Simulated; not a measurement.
# Hf3Al7Ag2, PBE: a self-consistent calculation at fixed positions

Program: an electronic-structure code (development build), plane waves with its own PAW datasets. The cell is a known structure type with other elements put in, then strained and with its atoms displaced. It was generated, and needn't be a real material.

## Input

Lengths are in Å, energies in eV and positions fractional. Keys for the starting density, mixing and convergence are left out.

```yaml
crystal:
  lattice:
    - [2.509859, 4.454815, -0.021273]
    - [-2.870694, 4.663143, 0.057439]
    - [-0.004918, -3.006108, 9.139185]
  atoms:
    - { symbol: Hf, position: [0.103318, 0.163616, 0.437344] }
    - { symbol: Hf, position: [0.790383, 0.879699, 0.549411] }
    - { symbol: Al, position: [0.510044, 0.597301, 0.234791] }
    - { symbol: Al, position: [0.050217, 0.600994, 0.261747] }
    - { symbol: Al, position: [0.542119, 0.132224, 0.238743] }
    - { symbol: Al, position: [0.872281, 0.437003, 0.725976] }
    - { symbol: Al, position: [0.377067, 0.467729, 0.726905] }
    - { symbol: Al, position: [0.431889, 0.942771, 0.756976] }
    - { symbol: Al, position: [0.504995, 0.502291, 0.506675] }
    - { symbol: Hf, position: [0.977396, 0.011225, 0.992046] }
    - { symbol: Ag, position: [0.288939, 0.32259, 0.99837] }
    - { symbol: Ag, position: [0.669794, 0.676951, 0.984193] }
kpoints:
  mp_grid: { grid: [4, 4, 2], shift: [0.0, 0.0, 0.5] }
magnetization:
  spin_polarized: false
scf:
  occupations: { method: fermi_dirac }
  lower_state_search: "off"
hamiltonian:
  pseudopotentials: { kind: paw }
  xc: pbe
basis:
  ecutwfc: 420
```

## Result

- Free energy: -66108.4899 eV per cell, -5509.0408 eV per atom (its zero depends on the PAW datasets)
- Energy extrapolated to zero smearing: -66108.4042 eV per cell
- Valence electrons: 137
- k-points at the start of the run: 16
- Spin: not polarised

Electrons near each atom are the smooth valence density's integral over a sphere (radii in Å: Hf 1.40, Al 1.40, Ag 1.40). The spheres may overlap, only waves up to 11 Å⁻¹ are summed, and the values aren't ionic charges.

| Atom | Electrons |
|---|---|
| Hf 1 | 23.86 |
| Hf 2 | 23.87 |
| Al 3 | 2.23 |
| Al 4 | 2.24 |
| Al 5 | 2.23 |
| Al 6 | 2.37 |
| Al 7 | 2.27 |
| Al 8 | 2.20 |
| Al 9 | 2.36 |
| Hf 10 | 23.66 |
| Ag 11 | 18.29 |
| Ag 12 | 18.24 |

Long-wave Fourier components of the smooth valence density, as its integral over the cell times exp(-iG·r), in electrons:

| h k l | d, Å | Re | Im |
|---|---|---|---|
| 0 0 1 | 9.148 | 11.4 | 1.35 |
| 0 1 0 | 4.740 | 29.8 | -4.92 |
| 0 0 2 | 4.574 | 77.5 | 7.08 |
| 1 1 -1 | 4.483 | 20.6 | 3.12 |
| 0 1 -1 | 4.482 | -3.86 | 0.68 |
| 1 0 0 | 4.400 | 27.4 | 8.73 |
| 1 1 0 | 4.325 | -11.7 | -3.40 |
| 1 0 -1 | 4.278 | 1.99 | -1.71 |
| 0 1 1 | 3.979 | -26.4 | 2.08 |
| 1 1 -2 | 3.781 | -33.0 | -4.83 |
| 1 0 1 | 3.712 | -20.7 | -10.1 |
| 0 1 -2 | 3.559 | 8.93 | -2.80 |
| 1 1 1 | 3.513 | 0.38 | -1.64 |
| 1 0 -2 | 3.502 | 7.52 | -0.51 |

This state isn't known to be the ground state.
